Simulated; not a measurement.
# SrS3Mg, PBE: a self-consistent calculation at fixed positions

Program: an electronic-structure code (development build), plane waves with its own PAW datasets. The cell is a known structure type with other elements put in, at an estimated volume. It was generated, and needn't be a real material.

## Input

Lengths are in Å, energies in eV and positions fractional. Keys for the starting density, mixing and convergence are left out.

```yaml
crystal:
  lattice:
    - [0.0, 4.515342, 0.0]
    - [4.515342, 0.0, 0.0]
    - [2.257671, 2.257671, -6.079992]
  atoms:
    - { symbol: Sr, position: [0.0, 0.0, 0.0] }
    - { symbol: S, position: [0.6108, 0.6108, 0.7784] }
    - { symbol: S, position: [0.3892, 0.3892, 0.2216] }
    - { symbol: S, position: [0.75, 0.25, 0.5] }
    - { symbol: Mg, position: [0.25, 0.75, 0.5] }
kpoints:
  mp_grid: { grid: [4, 4, 3], shift: [0.0, 0.0, 0.0] }
magnetization:
  spin_polarized: false
scf:
  occupations: { method: gaussian, width: 0.0741 }
  lower_state_search: "off"
hamiltonian:
  pseudopotentials: { kind: paw }
  xc: pbe
basis:
  ecutwfc: 420
```

## Result

- Free energy: -8176.5759 eV per cell, -1635.3152 eV per atom (its zero depends on the PAW datasets)
- Energy extrapolated to zero smearing: -8176.5697 eV per cell
- Valence electrons: 38
- k-points at the start of the run: 17
- Spin: not polarised

Electrons near each atom are the smooth valence density's integral over a sphere (radii in Å: Sr 1.40, S 1.32, Mg 1.40). The spheres may overlap, only waves up to 11 Å⁻¹ are summed, and the values aren't ionic charges.

| Atom | Electrons |
|---|---|
| Sr 1 | 7.91 |
| S 2 | 5.14 |
| S 3 | 5.14 |
| S 4 | 5.08 |
| Mg 5 | 8.65 |

Long-wave Fourier components of the smooth valence density, as its integral over the cell times exp(-iG·r), in electrons:

| h k l | d, Å | Re | Im |
|---|---|---|---|
| 0 0 1 | 6.080 | -4.28 | 0.00 |
| 0 1 0 | 4.233 | 0.10 | 3.88 |
| 0 1 1 | 4.233 | 0.10 | -3.88 |
| 1 0 0 | 4.233 | 0.10 | -3.88 |
| 1 0 1 | 4.233 | 0.10 | 3.88 |
| 1 1 1 | 3.193 | 0.59 | 0.00 |
| 1 -1 0 | 3.193 | 0.59 | 0.00 |
| 0 0 2 | 3.040 | 9.33 | 0.00 |
| 0 1 2 | 3.016 | 7.22 | 4.47 |
| 0 1 -1 | 3.016 | 7.22 | -4.47 |
| 1 0 2 | 3.016 | 7.22 | -4.47 |
| 1 0 -1 | 3.016 | 7.22 | 4.47 |
| 1 1 0 | 2.827 | 14.3 | 0.00 |
| 1 1 2 | 2.827 | 14.3 | 0.00 |

This state isn't known to be the ground state.
